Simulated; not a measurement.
# Eu2Ge2Cd2Se8, r2SCAN: a self-consistent calculation at fixed positions

Program: an electronic-structure code (development build), plane waves with its own PAW datasets. The cell is a known structure type with other elements put in, at an estimated volume. It was generated, and needn't be a real material.

## Input

Lengths are in Å, energies in eV and positions fractional. Keys for the starting density, mixing and convergence are left out.

```yaml
crystal:
  lattice:
    - [-10.769355, 0.0, 0.0]
    - [0.0, -5.337294, 3.373135]
    - [0.0, 5.337294, 3.373135]
  atoms:
    - { symbol: Eu, position: [0.0, 0.0, 0.0] }
    - { symbol: Eu, position: [0.5, 0.0, 0.0] }
    - { symbol: Ge, position: [0.75, 0.72854, 0.29418] }
    - { symbol: Ge, position: [0.25, 0.29418, 0.72854] }
    - { symbol: Cd, position: [0.75, 0.38368, 0.72398] }
    - { symbol: Cd, position: [0.25, 0.72398, 0.38368] }
    - { symbol: Se, position: [0.92186, 0.52966, 0.07354] }
    - { symbol: Se, position: [0.07814, 0.07354, 0.52966] }
    - { symbol: Se, position: [0.57814, 0.52966, 0.07354] }
    - { symbol: Se, position: [0.42186, 0.07354, 0.52966] }
    - { symbol: Se, position: [0.75, 0.09744, 0.28736] }
    - { symbol: Se, position: [0.25, 0.28736, 0.09744] }
    - { symbol: Se, position: [0.75, 0.80899, 0.68521] }
    - { symbol: Se, position: [0.25, 0.68521, 0.80899] }
kpoints:
  mp_grid: { grid: [2, 3, 3], shift: [0.5, 0.5, 0.5] }
magnetization:
  spin_polarized: false
scf:
  occupations: { method: methfessel_paxton, width: 0.0131 }
hamiltonian:
  pseudopotentials: { kind: paw }
  xc: r2scan
basis:
  ecutwfc: 500
```

## Result

- Free energy: -86526.2217 eV per cell, -6180.4444 eV per atom (its zero depends on the PAW datasets)
- Energy extrapolated to zero smearing: -86526.2214 eV per cell
- Valence electrons: 230
- k-points at the start of the run: 9 (the crystal's symmetry wasn't imposed)
- Spin: not polarised

Electrons near each atom are the smooth valence density's integral over a sphere (radii in Å: Eu 1.40, Ge 1.40, Cd 1.40, Se 1.40). The spheres may overlap, only waves up to 11 Å⁻¹ are summed, and the values aren't ionic charges.

| Atom | Electrons |
|---|---|
| Eu 1 | 14.65 |
| Eu 2 | 14.65 |
| Ge 3 | 13.25 |
| Ge 4 | 13.25 |
| Cd 5 | 18.67 |
| Cd 6 | 18.67 |
| Se 7 | 15.09 |
| Se 8 | 15.09 |
| Se 9 | 15.09 |
| Se 10 | 15.09 |
| Se 11 | 15.15 |
| Se 12 | 15.15 |
| Se 13 | 15.10 |
| Se 14 | 15.10 |

Long-wave Fourier components of the smooth valence density, as its integral over the cell times exp(-iG·r), in electrons:

| h k l | d, Å | Re | Im |
|---|---|---|---|
| 0 0 1 | 5.703 | 12.3 | 2.86 |
| 0 1 0 | 5.703 | 12.3 | 2.86 |
| 2 0 0 | 5.385 | -56.5 | 0.00 |
| 0 1 -1 | 5.337 | -37.1 | 0.00 |
| 1 0 1 | 5.040 | 8.90 | 7.73 |
| 1 0 -1 | 5.040 | -8.89 | 7.73 |
| 1 1 0 | 5.040 | -8.90 | -7.73 |
| 1 -1 0 | 5.040 | 8.89 | -7.73 |
| 1 1 -1 | 4.782 | -18.0 | 0.00 |
| 1 -1 1 | 4.782 | 18.0 | 0.00 |
| 2 0 1 | 3.915 | 33.7 | -12.8 |
| 2 0 -1 | 3.915 | 33.7 | 12.8 |
| 2 1 0 | 3.915 | 33.7 | -12.8 |
| 2 -1 0 | 3.915 | 33.7 | 12.8 |

This state isn't known to be the ground state.
